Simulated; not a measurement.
# NPbCa3, PBEsol: a self-consistent calculation at fixed positions

Program: an electronic-structure code (development build), plane waves with its own PAW datasets. The cell is a crystal's, with a point defect. It was generated, and needn't be a real material.

## Input

Lengths are in Å, energies in eV and positions fractional. Keys for the starting density, mixing and convergence are left out.

```yaml
crystal:
  lattice:
    - [4.943352, -0.019296, -0.014255]
    - [-0.019296, 4.925786, -0.008156]
    - [-0.014255, -0.008156, 4.955457]
  atoms:
    - { symbol: "N", position: [0.514043, 0.491221, 0.517457] }
    - { symbol: Pb, position: [0.992741, 0.992079, 0.009833] }
    - { symbol: Ca, position: [0.961883, 0.518552, 0.488182] }
    - { symbol: Ca, position: [0.51719, 0.059754, 0.479508] }
    - { symbol: Ca, position: [0.46872, 0.54963, 0.974548] }
kpoints:
  mp_grid: { grid: [4, 4, 4], shift: [0.0, 0.0, 0.0] }
magnetization:
  spin_polarized: false
scf:
  occupations: { method: fermi_dirac, width: 0.0803 }
  lower_state_search: "off"
hamiltonian:
  pseudopotentials: { kind: paw }
  xc: pbesol
basis:
  ecutwfc: 420
```

## Result

- Free energy: -17518.3525 eV per cell, -3503.6705 eV per atom (its zero depends on the PAW datasets)
- Energy extrapolated to zero smearing: -17518.3247 eV per cell
- Valence electrons: 49
- k-points at the start of the run: 36
- Spin: not polarised

Electrons near each atom are the smooth valence density's integral over a sphere (radii in Å: N 1.02, Pb 1.40, Ca 1.40). The spheres may overlap, only waves up to 11 Å⁻¹ are summed, and the values aren't ionic charges.

| Atom | Electrons |
|---|---|
| N 1 | 4.75 |
| Pb 2 | 12.13 |
| Ca 3 | 8.59 |
| Ca 4 | 8.65 |
| Ca 5 | 8.55 |

Long-wave Fourier components of the smooth valence density, as its integral over the cell times exp(-iG·r), in electrons:

| h k l | d, Å | Re | Im |
|---|---|---|---|
| 0 0 1 | 4.955 | -1.40 | -0.49 |
| 1 0 0 | 4.943 | -1.41 | 2.08 |
| 0 1 0 | 4.926 | -1.49 | 0.71 |
| 1 0 -1 | 3.510 | 6.28 | -1.74 |
| 1 -1 0 | 3.503 | 6.16 | -1.44 |
| 0 1 -1 | 3.499 | 7.64 | 6.36 |
| 1 0 1 | 3.490 | 7.01 | -4.95 |
| 0 1 1 | 3.488 | 6.61 | 1.90 |
| 1 1 0 | 3.476 | 7.01 | 2.12 |
| 1 -1 -1 | 2.863 | 19.3 | 4.61 |
| 1 -1 1 | 2.858 | 17.9 | 8.08 |
| 1 1 -1 | 2.854 | 18.6 | -3.46 |
| 1 1 1 | 2.837 | 19.3 | 0.14 |
| 0 0 2 | 2.478 | 22.4 | 1.99 |

This state isn't known to be the ground state.
